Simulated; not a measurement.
# Sn4Au4Mg4, RPBE: a self-consistent calculation at fixed positions

Program: an electronic-structure code (development build), plane waves with its own PAW datasets. The cell is strained, with displaced atoms. It was generated, and needn't be a real material.

## Input

Lengths are in Å, energies in eV and positions fractional. Keys for the starting density, mixing and convergence are left out.

```yaml
crystal:
  lattice:
    - [-3.180318, 6.345432, 3.201905]
    - [3.149101, -3.156353, 6.339868]
    - [3.167062, 3.167733, -0.00329]
  atoms:
    - { symbol: Sn, position: [0.9937, 0.99476, 0.023948] }
    - { symbol: Sn, position: [0.999486, 0.516523, 0.48698] }
    - { symbol: Sn, position: [0.505646, 0.740412, 0.745665] }
    - { symbol: Sn, position: [0.513715, 0.256293, 0.24201] }
    - { symbol: Au, position: [0.133372, 0.193815, 0.448892] }
    - { symbol: Au, position: [0.129977, 0.674275, 0.930658] }
    - { symbol: Au, position: [0.619848, 0.940758, 0.16124] }
    - { symbol: Au, position: [0.633734, 0.43621, 0.675783] }
    - { symbol: Mg, position: [0.247812, 0.378107, 0.848057] }
    - { symbol: Mg, position: [0.239213, 0.867336, 0.36792] }
    - { symbol: Mg, position: [0.744609, 0.117194, 0.646158] }
    - { symbol: Mg, position: [0.763378, 0.629524, 0.122431] }
kpoints:
  mp_grid: { grid: [3, 3, 4], shift: [0.0, 0.0, 0.0] }
magnetization:
  spin_polarized: false
scf:
  occupations: { method: fermi_dirac, width: 0.0316 }
  lower_state_search: "off"
hamiltonian:
  pseudopotentials: { kind: paw }
  xc: rpbe
basis:
  ecutwfc: 420
```

## Result

- Free energy: -84495.5447 eV per cell, -7041.2954 eV per atom (its zero depends on the PAW datasets)
- Energy extrapolated to zero smearing: -84495.5385 eV per cell
- Valence electrons: 172
- k-points at the start of the run: 19
- Spin: not polarised

Electrons near each atom are the smooth valence density's integral over a sphere (radii in Å: Sn 1.40, Au 1.40, Mg 1.40). The spheres may overlap, only waves up to 11 Å⁻¹ are summed, and the values aren't ionic charges.

| Atom | Electrons |
|---|---|
| Sn 1 | 12.32 |
| Sn 2 | 12.41 |
| Sn 3 | 12.36 |
| Sn 4 | 12.37 |
| Au 5 | 18.01 |
| Au 6 | 18.15 |
| Au 7 | 18.09 |
| Au 8 | 18.11 |
| Mg 9 | 9.08 |
| Mg 10 | 9.01 |
| Mg 11 | 9.05 |
| Mg 12 | 9.05 |

Long-wave Fourier components of the smooth valence density, as its integral over the cell times exp(-iG·r), in electrons:

| h k l | d, Å | Re | Im |
|---|---|---|---|
| 0 1 0 | 7.640 | -2.92 | 1.31 |
| 1 0 0 | 7.352 | 0.50 | 1.28 |
| 1 -1 0 | 5.808 | -2.02 | -0.50 |
| 1 1 0 | 4.902 | -1.23 | 3.83 |
| 0 0 1 | 4.286 | 0.83 | 1.30 |
| 1 0 1 | 4.284 | -1.22 | 1.20 |
| 0 2 0 | 3.820 | 1.02 | -2.70 |
| 1 -1 1 | 3.820 | -7.77 | 4.59 |
| 0 1 1 | 3.816 | 4.72 | -0.10 |
| 2 0 0 | 3.676 | 4.34 | -56.3 |
| 0 1 -1 | 3.664 | 9.57 | 54.0 |
| 1 1 1 | 3.659 | 5.56 | 51.5 |
| 1 -2 0 | 3.650 | 9.14 | 54.7 |
| 2 -1 0 | 3.554 | 3.67 | -1.88 |

This state isn't known to be the ground state.
